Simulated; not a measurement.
# Ce3GaBr3, PBE +U: a self-consistent calculation at fixed positions

Program: an electronic-structure code (development build), plane waves with its own PAW datasets. The cell is strained, with displaced atoms. It was generated, and needn't be a real material.

## Input

Lengths are in Å, energies in eV and positions fractional. Keys for the starting density, mixing and convergence are left out.

```yaml
crystal:
  lattice:
    - [6.085282, -0.076691, -0.052039]
    - [-0.076691, 6.0579, -0.01238]
    - [-0.052039, -0.01238, 6.072034]
  atoms:
    - { symbol: Ce, position: [0.51082, 0.47781, 0.065595], spin: 1.0 }
    - { symbol: Ce, position: [0.024836, 0.478628, 0.483482], spin: -1.0 }
    - { symbol: Ce, position: [0.460831, 0.979396, 0.547909], spin: 1.0 }
    - { symbol: Ga, position: [0.495809, 0.53748, 0.494162], spin: 0.0 }
    - { symbol: Br, position: [0.485839, 0.01336, 0.00288], spin: 0.0 }
    - { symbol: Br, position: [0.020418, 0.524082, 0.980926], spin: 0.0 }
    - { symbol: Br, position: [0.003777, 0.97874, 0.500882], spin: 0.0 }
kpoints:
  mp_grid: { grid: [3, 3, 3], shift: [0.5, 0.0, 0.5] }
magnetization:
  spin_polarized: true
scf:
  occupations: { method: fermi_dirac }
hamiltonian:
  pseudopotentials: { kind: paw }
  xc: pbe
  hubbard:
    projectors: all-electron-ortho-atomic
    sites: [{ species: Ce, l: f, u_eff: 4.64 }]
basis:
  ecutwfc: 420
```

## Result

- Free energy: -31865.1932 eV per cell, -4552.1705 eV per atom (its zero depends on the PAW datasets)
- Energy extrapolated to zero smearing: -31865.1513 eV per cell
- Valence electrons: 70
- k-points at the start of the run: 14
- Spin: collinear
- Total spin moment of the cell: about 1.1 μB

Electrons near each atom are the smooth valence density's integral over a sphere (radii in Å: Ce 1.40, Ga 1.40, Br 1.40). The spheres may overlap, only waves up to 11 Å⁻¹ are summed, and the values aren't ionic charges. The spin moments are the program's own, from other spheres that don't overlap.

| Atom | Electrons | Spin moment, μB |
|---|---|---|
| Ce 1 | 9.37 | 0.97 |
| Ce 2 | 9.31 | -1.00 |
| Ce 3 | 9.39 | 0.98 |
| Ga 4 | 12.27 | 0.00 |
| Br 5 | 6.19 | -0.01 |
| Br 6 | 6.14 | 0.00 |
| Br 7 | 6.17 | 0.00 |

Long-wave Fourier components of the smooth valence density, as its integral over the cell times exp(-iG·r), in electrons:

| h k l | d, Å | Re | Im |
|---|---|---|---|
| 1 0 0 | 6.083 | -15.3 | -4.77 |
| 0 0 1 | 6.071 | -15.8 | -1.76 |
| 0 1 0 | 6.056 | -15.1 | 2.60 |
| 1 -1 0 | 4.347 | -1.01 | 0.90 |
| 1 0 -1 | 4.335 | -1.33 | 1.60 |
| 0 1 -1 | 4.297 | 0.75 | -9.22 |
| 0 1 1 | 4.278 | -0.82 | 1.84 |
| 1 0 1 | 4.261 | 0.12 | 3.77 |
| 1 1 0 | 4.239 | -0.30 | -2.43 |
| 1 -1 -1 | 3.550 | -4.26 | -0.64 |
| 1 -1 1 | 3.519 | -4.31 | -8.92 |
| 1 1 -1 | 3.500 | -4.98 | 8.96 |
| 1 1 1 | 3.451 | -3.79 | 0.95 |
| 2 0 0 | 3.042 | 31.0 | 0.40 |

This state isn't known to be the ground state. An open f shell has many self-consistent states, and a run often ends in a higher one.
